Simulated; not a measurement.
# TiZn2, r2SCAN: a self-consistent calculation at fixed positions

Program: an electronic-structure code (development build), plane waves with its own PAW datasets. The cell is a known structure type with other elements put in, at an estimated volume. It was generated, and needn't be a real material.

## Input

Lengths are in Å, energies in eV and positions fractional. Keys for the starting density, mixing and convergence are left out.

```yaml
crystal:
  lattice:
    - [4.034726, 0.0, 0.0]
    - [-2.017363, 3.494178, 0.0]
    - [0.0, 0.0, 3.459416]
  atoms:
    - { symbol: Ti, position: [0.0, 0.0, 0.0] }
    - { symbol: Zn, position: [0.3333, 0.6667, 0.5] }
    - { symbol: Zn, position: [0.6666, 0.3333, 0.5] }
kpoints:
  mp_grid: { grid: [5, 5, 5], shift: [0.0, 0.0, 0.5] }
magnetization:
  spin_polarized: false
scf:
  occupations: { method: fermi_dirac }
  lower_state_search: "off"
hamiltonian:
  pseudopotentials: { kind: paw }
  xc: r2scan
basis:
  ecutwfc: 500
```

## Result

- Free energy: -9155.9000 eV per cell, -3051.9667 eV per atom (its zero depends on the PAW datasets)
- Energy extrapolated to zero smearing: -9155.8579 eV per cell
- Valence electrons: 36
- k-points at the start of the run: 27
- Spin: not polarised

Electrons near each atom are the smooth valence density's integral over a sphere (radii in Å: Ti 1.40, Zn 1.40). The spheres may overlap, only waves up to 11 Å⁻¹ are summed, and the values aren't ionic charges.

| Atom | Electrons |
|---|---|
| Ti 1 | 10.50 |
| Zn 2 | 11.65 |
| Zn 3 | 11.65 |

Long-wave Fourier components of the smooth valence density, as the integral over the cell of the density times exp(-iG·r), in electrons:

| h k l | d, Å | Re | Im |
|---|---|---|---|
| 0 1 0 | 3.494 | -1.07 | 0.00 |
| 1 0 0 | 3.494 | -1.08 | 0.00 |
| 1 -1 0 | 3.494 | -1.08 | 0.00 |
| 0 0 1 | 3.459 | -10.2 | 0.00 |
| 0 1 1 | 2.458 | 13.4 | 0.00 |
| 0 1 -1 | 2.458 | 13.4 | 0.00 |
| 1 0 1 | 2.458 | 13.4 | 0.00 |
| 1 0 -1 | 2.458 | 13.4 | 0.00 |
| 1 -1 1 | 2.458 | 13.4 | 0.00 |
| 1 -1 -1 | 2.458 | 13.4 | 0.00 |
| 1 1 0 | 2.017 | 17.6 | 0.00 |
| 1 -2 0 | 2.017 | 17.6 | 0.00 |
| 2 -1 0 | 2.017 | 17.6 | 0.01 |
| 0 2 0 | 1.747 | -1.55 | 0.00 |

This state isn't known to be the ground state.
